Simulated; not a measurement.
# B4Er2C4, PBE: a self-consistent calculation at fixed positions

Program: an electronic-structure code (development build), plane waves with its own PAW datasets. The cell is disordered. It was generated, and needn't be a real material.

## Input

Lengths are in Å, energies in eV and positions fractional. Keys for the starting density, mixing and convergence are left out.

```yaml
crystal:
  lattice:
    - [4.579018, -0.593239, 0.395806]
    - [0.38803, 5.305315, 0.786826]
    - [0.607383, 0.254479, 4.498833]
  atoms:
    - { symbol: B, position: [0.474688, 0.240618, 0.09114] }
    - { symbol: B, position: [0.928135, 0.095062, 0.397694] }
    - { symbol: B, position: [0.73343, 0.955551, 0.806005] }
    - { symbol: B, position: [0.549977, 0.215886, 0.482592] }
    - { symbol: Er, position: [0.002794, 0.357839, 0.845171] }
    - { symbol: Er, position: [0.464604, 0.782855, 0.364556] }
    - { symbol: C, position: [0.203269, 0.396208, 0.296362] }
    - { symbol: C, position: [0.96599, 0.638622, 0.282416] }
    - { symbol: C, position: [0.118197, 0.786672, 0.893916] }
    - { symbol: C, position: [0.361664, 0.041, 0.863017] }
kpoints:
  mp_grid: { grid: [4, 4, 4], shift: [0.5, 0.0, 0.5] }
magnetization:
  spin_polarized: false
scf:
  occupations: { method: fermi_dirac }
  lower_state_search: "off"
hamiltonian:
  pseudopotentials: { kind: paw }
  xc: pbe
basis:
  ecutwfc: 420
```

## Result

- Free energy: -25790.9737 eV per cell, -2579.0974 eV per atom (its zero depends on the PAW datasets)
- Energy extrapolated to zero smearing: -25790.5350 eV per cell
- Valence electrons: 72
- k-points at the start of the run: 32
- Spin: not polarised

Electrons near each atom are the smooth valence density's integral over a sphere (radii in Å: B 1.15, Er 1.40, C 1.06). The spheres may overlap, only waves up to 11 Å⁻¹ are summed, and the values aren't ionic charges.

| Atom | Electrons |
|---|---|
| B 1 | 3.02 |
| B 2 | 2.74 |
| B 3 | 2.82 |
| B 4 | 2.85 |
| Er 5 | 20.33 |
| Er 6 | 20.24 |
| C 7 | 3.83 |
| C 8 | 3.64 |
| C 9 | 3.67 |
| C 10 | 3.96 |

Long-wave Fourier components of the smooth valence density, as its integral over the cell times exp(-iG·r), in electrons:

| h k l | d, Å | Re | Im |
|---|---|---|---|
| 0 1 0 | 5.236 | -4.00 | 1.43 |
| 1 0 0 | 4.513 | 2.37 | -7.70 |
| 0 0 1 | 4.333 | -0.07 | -1.07 |
| 0 1 1 | 3.779 | 14.3 | -19.3 |
| 1 -1 0 | 3.582 | -18.9 | 22.8 |
| 1 0 1 | 3.546 | 15.1 | 21.0 |
| 1 1 0 | 3.275 | -12.9 | -19.9 |
| 1 1 1 | 3.102 | -5.21 | -2.53 |
| 0 1 -1 | 3.023 | -23.0 | -9.52 |
| 1 0 -1 | 2.826 | 18.0 | -19.6 |
| 1 -1 1 | 2.795 | -0.27 | -9.36 |
| 1 -1 -1 | 2.729 | -3.88 | -1.37 |
| 0 2 0 | 2.618 | -15.5 | 17.0 |
| 0 2 1 | 2.502 | -1.34 | 12.4 |

This state isn't known to be the ground state.
